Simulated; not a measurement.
# Si2Cr2Dy, a composed functional: a self-consistent calculation at fixed positions

Program: an electronic-structure code (development build), plane waves with its own PAW datasets. The cell is a known structure type with other elements put in, at an estimated volume. It was generated, and needn't be a real material.

## Input

Lengths are in Å, energies in eV and positions fractional. Keys for the starting density, mixing and convergence are left out.

```yaml
crystal:
  lattice:
    - [0.0, 3.96938928, 0.0]
    - [3.96938928, 0.0, 0.0]
    - [1.98469464, 1.98469464, -4.91635496]
  atoms:
    - { symbol: Si, position: [0.38, 0.38, 0.24] }
    - { symbol: Si, position: [0.62, 0.62, 0.76] }
    - { symbol: Cr, position: [0.75, 0.25, 0.5] }
    - { symbol: Cr, position: [0.25, 0.75, 0.5] }
    - { symbol: Dy, position: [0.0, 0.0, 0.0] }
kpoints:
  mp_grid: { grid: [5, 5, 4], shift: [0.5, 0.5, 0.5] }
magnetization:
  spin_polarized: false
scf:
  occupations: { method: fermi_dirac }
  lower_state_search: "off"
hamiltonian:
  pseudopotentials: { kind: paw }
  xc:
    exchange: { pbe: { weight: 1.0, kappa: 0.536, mu: 0.154 } }
    correlation: lda
basis:
  ecutwfc: 420
```

## Result

- Free energy: -18624.2633 eV per cell, -3724.8527 eV per atom (its zero depends on the PAW datasets)
- Energy extrapolated to zero smearing: -18623.8326 eV per cell
- Valence electrons: 56
- k-points at the start of the run: 30
- Spin: not polarised

Electrons near each atom are the smooth valence density's integral over a sphere (radii in Å: Si 1.40, Cr 1.40, Dy 1.40). The spheres may overlap, only waves up to 11 Å⁻¹ are summed, and the values aren't ionic charges.

| Atom | Electrons |
|---|---|
| Si 1 | 3.97 |
| Si 2 | 3.97 |
| Cr 3 | 13.77 |
| Cr 4 | 13.77 |
| Dy 5 | 17.99 |

Long-wave Fourier components of the smooth valence density, as its integral over the cell times exp(-iG·r), in electrons:

| h k l | d, Å | Re | Im |
|---|---|---|---|
| 0 0 1 | 4.916 | -7.14 | 0.00 |
| 0 1 0 | 3.681 | 11.8 | 0.00 |
| 0 1 1 | 3.681 | 11.8 | 0.00 |
| 1 0 0 | 3.681 | 11.8 | 0.00 |
| 1 0 1 | 3.681 | 11.8 | 0.00 |
| 1 1 1 | 2.807 | -4.06 | 0.00 |
| 1 -1 0 | 2.807 | -4.06 | 0.00 |
| 0 1 2 | 2.527 | 11.9 | 0.00 |
| 0 1 -1 | 2.527 | 11.9 | 0.00 |
| 1 0 2 | 2.527 | 11.9 | 0.00 |
| 1 0 -1 | 2.527 | 11.9 | 0.00 |
| 0 0 2 | 2.458 | 25.7 | 0.00 |
| 1 1 0 | 2.438 | 26.8 | 0.00 |
| 1 1 2 | 2.438 | 26.7 | 0.00 |

This state isn't known to be the ground state.
